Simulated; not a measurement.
# V4Sn2O8, PBE +U: a self-consistent calculation at fixed positions

Program: an electronic-structure code (development build), plane waves with its own PAW datasets. The cell is a known structure type with other elements put in, at an estimated volume. It was generated, and needn't be a real material.

## Input

Lengths are in Å, energies in eV and positions fractional. Keys for the starting density, mixing and convergence are left out.

```yaml
crystal:
  lattice:
    - [-2.99936485, 0.0, 5.0430492]
    - [2.99936485, 0.0, 5.0430492]
    - [2.99936485, 5.87450785, 0.0]
  atoms:
    - { symbol: V, position: [0.48148, 0.48148, 0.25], spin: 2.0 }
    - { symbol: V, position: [0.76852, 0.76852, 0.25], spin: -2.0 }
    - { symbol: V, position: [0.51852, 0.51852, 0.75], spin: 2.0 }
    - { symbol: V, position: [0.23148, 0.23148, 0.75], spin: -2.0 }
    - { symbol: Sn, position: [0.125, 0.125, 0.25] }
    - { symbol: Sn, position: [0.875, 0.875, 0.75] }
    - { symbol: O, position: [0.3222, 0.1386, 0.0968] }
    - { symbol: O, position: [0.1386, 0.3222, 0.4032] }
    - { symbol: O, position: [0.2646, 0.7746, 0.4032] }
    - { symbol: O, position: [0.7746, 0.2646, 0.0968] }
    - { symbol: O, position: [0.6778, 0.8614, 0.9032] }
    - { symbol: O, position: [0.8614, 0.6778, 0.5968] }
    - { symbol: O, position: [0.7354, 0.2254, 0.5968] }
    - { symbol: O, position: [0.2254, 0.7354, 0.9032] }
kpoints:
  mp_grid: { grid: [4, 4, 3], shift: [0.0, 0.0, 0.0] }
magnetization:
  spin_polarized: true
scf:
  occupations: { method: cold, width: 0.0102 }
hamiltonian:
  pseudopotentials: { kind: paw }
  xc: pbe
  hubbard:
    projectors: all-electron-ortho-atomic
    sites: [{ species: V, l: d, u: 5.53, j: 1.0 }]
basis:
  ecutwfc: 420
```

## Result

- Free energy: -28221.6586 eV per cell, -2015.8328 eV per atom (its zero depends on the PAW datasets)
- Energy extrapolated to zero smearing: -28221.6586 eV per cell
- Valence electrons: 128
- k-points at the start of the run: 17
- Spin: collinear
- Total spin moment of the cell: about 0.0 μB

Electrons near each atom are the smooth valence density's integral over a sphere (radii in Å: V 1.40, Sn 1.40, O 0.95). The spheres may overlap, only waves up to 11 Å⁻¹ are summed, and the values aren't ionic charges. The spin moments are the program's own, from other spheres that don't overlap.

| Atom | Electrons | Spin moment, μB |
|---|---|---|
| V 1 | 11.93 | 2.18 |
| V 2 | 11.93 | -2.18 |
| V 3 | 11.93 | 2.18 |
| V 4 | 11.93 | -2.18 |
| Sn 5 | 15.17 | 0.00 |
| Sn 6 | 15.17 | 0.00 |
| O 7 | 5.92 | 0.01 |
| O 8 | 5.92 | 0.01 |
| O 9 | 5.92 | -0.01 |
| O 10 | 5.92 | -0.01 |
| O 11 | 5.92 | 0.01 |
| O 12 | 5.92 | 0.01 |
| O 13 | 5.92 | -0.01 |
| O 14 | 5.92 | -0.01 |

Long-wave Fourier components of the smooth valence density, as its integral over the cell times exp(-iG·r), in electrons:

| h k l | d, Å | Re | Im |
|---|---|---|---|
| 0 1 0 | 4.721 | -0.36 | 0.00 |
| 0 1 1 | 4.721 | 0.36 | 0.00 |
| 1 0 0 | 4.721 | -0.36 | 0.00 |
| 1 0 -1 | 4.721 | -0.36 | 0.00 |
| 1 1 1 | 3.826 | -16.2 | 0.00 |
| 1 1 -1 | 3.826 | 16.2 | 0.00 |
| 0 1 2 | 3.119 | -12.2 | 0.00 |
| 0 1 -1 | 3.119 | 12.2 | 0.00 |
| 1 0 1 | 3.119 | -12.2 | 0.00 |
| 1 0 -2 | 3.119 | -12.2 | 0.00 |
| 0 0 2 | 2.937 | -36.1 | 0.00 |
| 1 2 0 | 2.845 | -36.3 | 0.00 |
| 1 2 1 | 2.845 | -36.3 | 0.00 |
| 2 1 0 | 2.845 | -36.3 | 0.00 |

This state isn't known to be the ground state.
